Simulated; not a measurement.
# Br4Na4Mg, a composed functional: a self-consistent calculation at fixed positions

Program: an electronic-structure code (development build), plane waves with its own PAW datasets. The cell is a crystal's, with a point defect. It was generated, and needn't be a real material.

## Input

Lengths are in Å, energies in eV and positions fractional. Keys for the starting density, mixing and convergence are left out.

```yaml
crystal:
  lattice:
    - [-5.867202, -0.023322, 0.052002]
    - [-0.052002, 0.067519, 5.941775]
    - [2.930922, 6.116189, 3.012406]
  atoms:
    - { symbol: Br, position: [0.992429, 0.966856, 0.014463] }
    - { symbol: Br, position: [0.512752, 0.492793, 0.997676] }
    - { symbol: Br, position: [0.768842, 0.744865, 0.515145] }
    - { symbol: Br, position: [0.247068, 0.253636, 0.506931] }
    - { symbol: Na, position: [0.735627, 0.252198, 0.503959] }
    - { symbol: Na, position: [0.24963, 0.767176, 0.474654] }
    - { symbol: Na, position: [0.01197, 0.494821, 0.006704] }
    - { symbol: Na, position: [0.491445, 0.012226, 0.995272] }
    - { symbol: Mg, position: [0.842557, 0.675869, 0.273613] }
kpoints:
  mp_grid: { grid: [4, 4, 3], shift: [0.0, 0.0, 0.5] }
magnetization:
  spin_polarized: false
scf:
  occupations: { method: cold, width: 0.2386 }
  lower_state_search: "off"
hamiltonian:
  pseudopotentials: { kind: paw }
  xc: { exchange: b88, correlation: pbe }
basis:
  ecutwfc: 420
```

## Result

- Free energy: -19065.0616 eV per cell, -2118.3402 eV per atom (its zero depends on the PAW datasets)
- Energy extrapolated to zero smearing: -19065.0629 eV per cell
- Valence electrons: 74
- k-points at the start of the run: 26
- Spin: not polarised

Electrons near each atom are the smooth valence density's integral over a sphere (radii in Å: Br 1.40, Na 1.40, Mg 1.40). The spheres may overlap, only waves up to 11 Å⁻¹ are summed, and the values aren't ionic charges.

| Atom | Electrons |
|---|---|
| Br 1 | 6.19 |
| Br 2 | 6.14 |
| Br 3 | 6.26 |
| Br 4 | 6.14 |
| Na 5 | 8.32 |
| Na 6 | 8.34 |
| Na 7 | 8.27 |
| Na 8 | 8.39 |
| Mg 9 | 9.55 |

Long-wave Fourier components of the smooth valence density, as its integral over the cell times exp(-iG·r), in electrons:

| h k l | d, Å | Re | Im |
|---|---|---|---|
| 0 0 1 | 6.069 | -1.16 | -9.65 |
| 0 1 1 | 5.384 | 8.96 | 2.82 |
| 1 0 -1 | 5.299 | -6.34 | 4.38 |
| 0 1 0 | 5.288 | -3.64 | 7.65 |
| 1 0 0 | 5.265 | 4.67 | 6.82 |
| 1 1 0 | 4.212 | -8.28 | 2.58 |
| 1 -1 -1 | 4.137 | 6.32 | 4.30 |
| 1 1 1 | 3.477 | -11.6 | 6.80 |
| 1 -1 -2 | 3.453 | -18.9 | 5.26 |
| 1 1 -1 | 3.444 | -13.1 | -4.78 |
| 1 -1 0 | 3.385 | -9.84 | -9.51 |
| 0 1 2 | 3.380 | -0.39 | -7.58 |
| 1 0 -2 | 3.344 | -5.15 | -5.61 |
| 1 0 1 | 3.318 | 4.26 | -6.24 |

This state isn't known to be the ground state.
